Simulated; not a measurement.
# Pd4Br6, PBE: a self-consistent calculation at fixed positions

Program: an electronic-structure code (development build), plane waves with its own PAW datasets. The cell is a known structure type with other elements put in, then strained and with its atoms displaced. It was generated, and needn't be a real material.

## Input

Lengths are in Å, energies in eV and positions fractional. Keys for the starting density, mixing and convergence are left out.

```yaml
crystal:
  lattice:
    - [6.721903, 0.001022, 0.004053]
    - [3.359693, -8.283863, 0.014598]
    - [1.687522, 0.00798, -5.083102]
  atoms:
    - { symbol: Pd, position: [0.109287, 0.762176, 0.98954] }
    - { symbol: Pd, position: [0.893304, 0.223619, 0.009119] }
    - { symbol: Pd, position: [0.530817, 0.513242, 0.478536] }
    - { symbol: Pd, position: [0.008151, 0.496191, 0.477091] }
    - { symbol: Br, position: [0.709682, 0.986623, 0.524127] }
    - { symbol: Br, position: [0.32569, 0.995964, 0.451009] }
    - { symbol: Br, position: [0.520687, 0.262125, 0.821912] }
    - { symbol: Br, position: [0.204355, 0.218595, 0.196271] }
    - { symbol: Br, position: [0.444606, 0.762575, 0.141571] }
    - { symbol: Br, position: [0.789648, 0.776192, 0.823689] }
kpoints:
  mp_grid: { grid: [3, 2, 4], shift: [0.0, 0.0, 0.5] }
magnetization:
  spin_polarized: false
scf:
  occupations: { method: fermi_dirac }
  lower_state_search: "off"
hamiltonian:
  pseudopotentials: { kind: paw }
  xc: pbe
basis:
  ecutwfc: 420
```

## Result

- Free energy: -44580.9733 eV per cell, -4458.0973 eV per atom (its zero depends on the PAW datasets)
- Energy extrapolated to zero smearing: -44580.8220 eV per cell
- Valence electrons: 114
- k-points at the start of the run: 12
- Spin: not polarised

Electrons near each atom are the smooth valence density's integral over a sphere (radii in Å: Pd 1.40, Br 1.40). The spheres may overlap, only waves up to 11 Å⁻¹ are summed, and the values aren't ionic charges.

| Atom | Electrons |
|---|---|
| Pd 1 | 16.99 |
| Pd 2 | 16.92 |
| Pd 3 | 16.90 |
| Pd 4 | 16.90 |
| Br 5 | 6.12 |
| Br 6 | 6.18 |
| Br 7 | 6.05 |
| Br 8 | 6.16 |
| Br 9 | 6.16 |
| Br 10 | 6.18 |

Long-wave Fourier components of the smooth valence density, as its integral over the cell times exp(-iG·r), in electrons:

| h k l | d, Å | Re | Im |
|---|---|---|---|
| 0 1 0 | 8.284 | -15.1 | 1.86 |
| 1 1 0 | 5.956 | 10.9 | -3.05 |
| 1 0 0 | 5.953 | 13.5 | 1.41 |
| 0 0 1 | 5.084 | -0.33 | -4.48 |
| 1 0 1 | 4.591 | 11.5 | -3.65 |
| 1 1 1 | 4.585 | 8.02 | 3.91 |
| 0 1 -1 | 4.339 | 26.1 | -2.32 |
| 0 1 1 | 4.327 | 21.8 | 2.70 |
| 1 2 0 | 4.177 | -16.5 | 2.95 |
| 1 -1 0 | 4.175 | -11.3 | 0.37 |
| 0 2 0 | 4.142 | -7.06 | -2.07 |
| 1 -1 1 | 3.616 | -3.41 | 2.46 |
| 1 2 1 | 3.608 | -6.97 | -5.84 |
| 1 1 -1 | 3.406 | 31.0 | 2.54 |

This state isn't known to be the ground state.
